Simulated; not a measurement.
# LiEu2NiO5, PBE: a self-consistent calculation at fixed positions

Program: an electronic-structure code (development build), plane waves with its own PAW datasets. The cell is a known structure type with other elements put in, at an estimated volume. It was generated, and needn't be a real material.

## Input

Lengths are in Å, energies in eV and positions fractional. Keys for the starting density, mixing and convergence are left out.

```yaml
crystal:
  lattice:
    - [0.0, 5.559973, 0.0]
    - [3.61054, 0.0, 0.0]
    - [1.80527, 2.779986, -5.466666]
  atoms:
    - { symbol: Li, position: [0.0, 0.0, 0.0] }
    - { symbol: Eu, position: [0.7027, 0.2027, 0.5946] }
    - { symbol: Eu, position: [0.2973, 0.7973, 0.4054] }
    - { symbol: Ni, position: [0.5, 0.5, 0.0] }
    - { symbol: O, position: [0.112, 0.354, 0.292] }
    - { symbol: O, position: [0.596, 0.354, 0.292] }
    - { symbol: O, position: [0.888, 0.646, 0.708] }
    - { symbol: O, position: [0.404, 0.646, 0.708] }
    - { symbol: O, position: [0.5, 0.0, 0.0] }
kpoints:
  mp_grid: { grid: [4, 5, 4], shift: [0.0, 0.0, 0.5] }
magnetization:
  spin_polarized: false
scf:
  occupations: { method: fermi_dirac }
  lower_state_search: "off"
hamiltonian:
  pseudopotentials: { kind: paw }
  xc: pbe
basis:
  ecutwfc: 420
```

## Result

- Free energy: -26408.5028 eV per cell, -2934.2781 eV per atom (its zero depends on the PAW datasets)
- Energy extrapolated to zero smearing: -26407.8497 eV per cell
- Valence electrons: 85
- k-points at the start of the run: 26
- Spin: not polarised

Electrons near each atom are the smooth valence density's integral over a sphere (radii in Å: Li 1.40, Eu 1.40, Ni 1.38, O 0.95). The spheres may overlap, only waves up to 11 Å⁻¹ are summed, and the values aren't ionic charges.

| Atom | Electrons |
|---|---|
| Li 1 | 2.24 |
| Eu 2 | 15.11 |
| Eu 3 | 15.11 |
| Ni 4 | 18.59 |
| O 5 | 5.66 |
| O 6 | 5.66 |
| O 7 | 5.66 |
| O 8 | 5.66 |
| O 9 | 5.84 |

Long-wave Fourier components of the smooth valence density, as its integral over the cell times exp(-iG·r), in electrons:

| h k l | d, Å | Re | Im |
|---|---|---|---|
| 0 0 1 | 5.467 | -4.57 | 0.00 |
| 1 0 0 | 4.956 | -27.6 | 0.00 |
| 1 0 1 | 4.956 | -27.6 | 0.00 |
| 0 1 0 | 3.428 | -13.1 | 0.00 |
| 0 1 1 | 3.428 | -13.1 | 0.00 |
| 1 0 2 | 3.048 | -0.25 | 0.00 |
| 1 0 -1 | 3.048 | -0.25 | 0.00 |
| 1 1 1 | 3.028 | -7.80 | 0.00 |
| 1 -1 0 | 3.028 | -7.80 | 0.00 |
| 2 0 1 | 2.780 | 19.8 | 0.00 |
| 0 0 2 | 2.733 | 10.8 | 0.00 |
| 1 1 0 | 2.649 | 24.1 | 0.00 |
| 1 1 2 | 2.649 | 24.1 | 0.00 |
| 1 -1 1 | 2.649 | 24.1 | 0.00 |

This state isn't known to be the ground state.
